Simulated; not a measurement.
# Pd6Ir2, r2SCAN: a self-consistent calculation at fixed positions

Program: an electronic-structure code (development build), plane waves with its own PAW datasets. The cell is a known structure type with other elements put in, at an estimated volume. It was generated, and needn't be a real material.

## Input

Lengths are in Å, energies in eV and positions fractional. Keys for the starting density, mixing and convergence are left out.

```yaml
crystal:
  lattice:
    - [0.0, 3.9111102, 0.0]
    - [3.9111102, 0.0, 0.0]
    - [1.9555551, 1.9555551, -7.744258]
  atoms:
    - { symbol: Pd, position: [0.75, 0.25, 0.5] }
    - { symbol: Pd, position: [0.25, 0.75, 0.5] }
    - { symbol: Pd, position: [0.5, 0.0, 0.0] }
    - { symbol: Pd, position: [0.0, 0.5, 0.0] }
    - { symbol: Pd, position: [0.3745, 0.3745, 0.251] }
    - { symbol: Pd, position: [0.6255, 0.6255, 0.749] }
    - { symbol: Ir, position: [0.12465, 0.12465, 0.7507] }
    - { symbol: Ir, position: [0.87535, 0.87535, 0.2493] }
kpoints:
  mp_grid: { grid: [5, 5, 3], shift: [0.5, 0.5, 0.0] }
magnetization:
  spin_polarized: false
scf:
  occupations: { method: fermi_dirac }
  lower_state_search: "off"
hamiltonian:
  pseudopotentials: { kind: paw }
  xc: r2scan
basis:
  ecutwfc: 500
```

## Result

- Free energy: -65810.8273 eV per cell, -8226.3534 eV per atom (its zero depends on the PAW datasets)
- Energy extrapolated to zero smearing: -65810.6345 eV per cell
- Valence electrons: 142
- k-points at the start of the run: 24
- Spin: not polarised

Electrons near each atom are the smooth valence density's integral over a sphere (radii in Å: Pd 1.40, Ir 1.40). The spheres may overlap, only waves up to 11 Å⁻¹ are summed, and the values aren't ionic charges.

| Atom | Electrons |
|---|---|
| Pd 1 | 17.43 |
| Pd 2 | 17.43 |
| Pd 3 | 17.43 |
| Pd 4 | 17.43 |
| Pd 5 | 17.43 |
| Pd 6 | 17.43 |
| Ir 7 | 15.90 |
| Ir 8 | 15.90 |

Long-wave Fourier components of the smooth valence density, as its integral over the cell times exp(-iG·r), in electrons:

| h k l | d, Å | Re | Im |
|---|---|---|---|
| 0 0 1 | 7.744 | -0.07 | 0.00 |
| 0 0 2 | 3.872 | 3.10 | 0.00 |
| 0 1 0 | 3.792 | -2.11 | 0.00 |
| 0 1 1 | 3.792 | -2.11 | 0.00 |
| 1 0 0 | 3.792 | -2.11 | 0.00 |
| 1 0 1 | 3.792 | -2.11 | 0.00 |
| 0 1 2 | 3.118 | 2.64 | 0.00 |
| 0 1 -1 | 3.118 | 2.64 | 0.00 |
| 1 0 2 | 3.118 | 2.64 | 0.00 |
| 1 0 -1 | 3.118 | 2.64 | 0.00 |
| 1 1 1 | 2.766 | -3.48 | 0.00 |
| 1 -1 0 | 2.766 | -3.49 | 0.00 |
| 1 1 0 | 2.604 | -0.05 | 0.00 |
| 1 1 2 | 2.604 | -0.05 | 0.00 |

This state isn't known to be the ground state.
